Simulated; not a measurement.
# ISr2N, a composed functional: a self-consistent calculation at fixed positions

Program: an electronic-structure code (development build), plane waves with its own PAW datasets. The cell is a slab in vacuum. It was generated, and needn't be a real material.

## Input

Lengths are in Å, energies in eV and positions fractional. Keys for the starting density, mixing and convergence are left out.

```yaml
crystal:
  lattice:
    - [8.041751, 0.0, 0.0]
    - [0.003361, 4.025581, 0.0]
    - [0.0, 0.0, 19.00684878]
  atoms:
    - { symbol: I, position: [0.971224, 0.896871, 0.44720722] }
    - { symbol: Sr, position: [0.594772, 0.887505, 0.5288289] }
    - { symbol: Sr, position: [0.235617, 0.396086, 0.55279278] }
    - { symbol: "N", position: [0.458512, 0.373732, 0.45506482] }
kpoints:
  mp_grid: { grid: [3, 5, 1], shift: [0.0, 0.5, 0.0] }
magnetization:
  spin_polarized: false
scf:
  occupations: { method: fermi_dirac, width: 0.018 }
  lower_state_search: "off"
hamiltonian:
  pseudopotentials: { kind: paw }
  xc: { exchange: r2scan, correlation: pbesol }
efield:
  axis: 3
  dipole_correction: true
  amplitude: -0.127
basis:
  ecutwfc: 500
```

## Result

- Free energy: -15046.0873 eV per cell, -3761.5218 eV per atom (its zero depends on the PAW datasets)
- Energy extrapolated to zero smearing: -15046.0807 eV per cell
- Valence electrons: 42
- k-points at the start of the run: 8
- Spin: not polarised

Electrons near each atom are the smooth valence density's integral over a sphere (radii in Å: I 1.40, Sr 1.40, N 1.02). The spheres may overlap, only waves up to 11 Å⁻¹ are summed, and the values aren't ionic charges.

| Atom | Electrons |
|---|---|
| I 1 | 15.08 |
| Sr 2 | 8.02 |
| Sr 3 | 8.01 |
| N 4 | 4.41 |

Long-wave Fourier components of the smooth valence density, as its integral over the cell times exp(-iG·r), in electrons:

| h k l | d, Å | Re | Im |
|---|---|---|---|
| 0 0 1 | 19.007 | -39.3 | -2.10 |
| 0 0 2 | 9.503 | 32.2 | 4.10 |
| 1 0 0 | 8.042 | 4.22 | -2.24 |
| 1 0 1 | 7.406 | -1.25 | -2.80 |
| 1 0 -1 | 7.406 | -6.12 | 6.55 |
| 0 0 3 | 6.336 | -22.6 | -5.56 |
| 1 0 2 | 6.139 | -2.05 | 7.45 |
| 1 0 -2 | 6.139 | 6.40 | -9.34 |
| 1 0 3 | 4.977 | 5.02 | -10.8 |
| 1 0 -3 | 4.977 | -5.03 | 10.4 |
| 0 0 4 | 4.752 | 12.3 | 6.05 |
| 1 0 4 | 4.091 | -7.19 | 12.5 |
| 1 0 -4 | 4.091 | 2.55 | -9.96 |
| 0 1 0 | 4.026 | 6.78 | 4.76 |

This state isn't known to be the ground state.
